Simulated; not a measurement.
# MnO2H2, revPBE: a self-consistent calculation at fixed positions

Program: an electronic-structure code (development build), plane waves with its own PAW datasets. The cell is strained, with displaced atoms. It was generated, and needn't be a real material.

## Input

Lengths are in Å, energies in eV and positions fractional. Keys for the starting density, mixing and convergence are left out.

```yaml
crystal:
  lattice:
    - [1.600006, 2.753731, 0.078562]
    - [-1.546762, 2.722991, 0.016809]
    - [0.085124, 0.075902, 4.328599]
  atoms:
    - { symbol: Mn, position: [0.98771, 0.009389, 0.998259] }
    - { symbol: O, position: [0.328775, 0.328693, 0.224315] }
    - { symbol: O, position: [0.665279, 0.662834, 0.77325] }
    - { symbol: H, position: [0.322504, 0.344823, 0.446614] }
    - { symbol: H, position: [0.661353, 0.669724, 0.553334] }
kpoints:
  mp_grid: { grid: [7, 7, 4], shift: [0.0, 0.0, 0.0] }
magnetization:
  spin_polarized: false
scf:
  occupations: { method: tetrahedron }
  lower_state_search: "off"
hamiltonian:
  pseudopotentials: { kind: paw }
  xc: revpbe
basis:
  ecutwfc: 420
```

## Result

- Free energy: -5069.9303 eV per cell, -1013.9861 eV per atom (its zero depends on the PAW datasets)
- Valence electrons: 29
- k-points at the start of the run: 99
- Spin: not polarised

Electrons near each atom are the smooth valence density's integral over a sphere (radii in Å: Mn 1.40, O 0.95, H 0.66). The spheres may overlap, only waves up to 11 Å⁻¹ are summed, and the values aren't ionic charges.

| Atom | Electrons |
|---|---|
| Mn 1 | 14.85 |
| O 2 | 5.89 |
| O 3 | 5.90 |
| H 4 | 1.08 |
| H 5 | 1.11 |

Long-wave Fourier components of the smooth valence density, as its integral over the cell times exp(-iG·r), in electrons:

| h k l | d, Å | Re | Im |
|---|---|---|---|
| 0 0 1 | 4.324 | 12.6 | 0.15 |
| 1 0 0 | 2.749 | 5.28 | 0.67 |
| 1 1 0 | 2.737 | 5.13 | -0.02 |
| 0 1 0 | 2.705 | 5.16 | -0.67 |
| 1 0 1 | 2.375 | 2.00 | 0.61 |
| 1 1 1 | 2.349 | 15.1 | 0.56 |
| 0 1 -1 | 2.310 | 14.9 | -0.53 |
| 1 1 -1 | 2.277 | 2.09 | -0.18 |
| 0 1 1 | 2.277 | 2.06 | -0.65 |
| 1 0 -1 | 2.268 | 14.6 | 0.65 |
| 0 0 2 | 2.162 | 2.15 | 0.08 |
| 1 0 2 | 1.743 | 7.63 | 0.68 |
| 1 1 2 | 1.726 | 9.34 | 0.47 |
| 0 1 -2 | 1.703 | 9.10 | -0.44 |

This state isn't known to be the ground state.
